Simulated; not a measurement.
# Ge2Zr2Se2, PBE0: a self-consistent calculation at fixed positions

Program: an electronic-structure code (development build), plane waves with its own PAW datasets. The cell matches entry 1538436 of the Crystallography Open Database, at 0.990 times its volume per atom.

## Input

Lengths are in Å, energies in eV and positions fractional. Keys for the starting density, mixing and convergence are left out.

```yaml
crystal:
  lattice:
    - [3.678039, 0.0, 0.0]
    - [0.0, 3.678039, 0.0]
    - [0.0, 0.0, 8.21329]
  atoms:
    - { symbol: Ge, position: [0.0, 0.0, 0.0] }
    - { symbol: Ge, position: [0.5, 0.5, 0.0] }
    - { symbol: Zr, position: [0.0, 0.5, 0.268] }
    - { symbol: Zr, position: [0.5, 0.0, 0.732] }
    - { symbol: Se, position: [0.0, 0.5, 0.618] }
    - { symbol: Se, position: [0.5, 0.0, 0.382] }
kpoints:
  mp_grid: { grid: [3, 3, 1], shift: [0, 0, 0] }
magnetization:
  spin_polarized: false
scf:
  occupations: { method: fermi_dirac }
hamiltonian:
  pseudopotentials: { kind: paw }
  xc: pbe0
basis:
  ecutwfc: 420
```

## Result

The hybrid ran on the mesh above. Its free energy and density were then corrected to a 5×5×3 mesh, by adding the change that a PBE run showed between the two meshes.

- Free energy: -27911.1359 eV per cell, -4651.8560 eV per atom (its zero depends on the PAW datasets)
- Valence electrons: 84
- k-points at the start of the run: 3
- Spin: not polarised

Electrons near each atom are the smooth valence density's integral over a sphere (radii in Å: Ge 1.40, Zr 1.40, Se 1.40). The spheres may overlap, only waves up to 11 Å⁻¹ are summed, and the values aren't ionic charges.

| Atom | Electrons |
|---|---|
| Ge 1 | 13.24 |
| Ge 2 | 13.24 |
| Zr 3 | 9.95 |
| Zr 4 | 9.95 |
| Se 5 | 15.28 |
| Se 6 | 15.28 |

Long-wave Fourier components of the smooth valence density, as its integral over the cell times exp(-iG·r), in electrons:

| h k l | d, Å | Re | Im |
|---|---|---|---|
| 0 0 1 | 8.213 | 1.75 | 0.00 |
| 0 0 2 | 4.107 | 9.34 | 0.00 |
| 0 1 1 | 3.357 | 0.00 | -2.61 |
| 0 1 -1 | 3.357 | 0.00 | 2.61 |
| 1 0 1 | 3.357 | 0.00 | 2.61 |
| 1 0 -1 | 3.357 | 0.00 | -2.61 |
| 0 1 2 | 2.740 | 0.00 | 18.2 |
| 0 1 -2 | 2.740 | 0.00 | -18.2 |
| 1 0 2 | 2.740 | 0.00 | -18.2 |
| 1 0 -2 | 2.740 | 0.00 | 18.2 |
| 0 0 3 | 2.738 | 33.9 | 0.00 |
| 1 1 0 | 2.601 | -11.7 | 0.00 |
| 1 -1 0 | 2.601 | -11.7 | 0.00 |
| 1 1 1 | 2.479 | 32.2 | 0.00 |

This state isn't known to be the ground state.
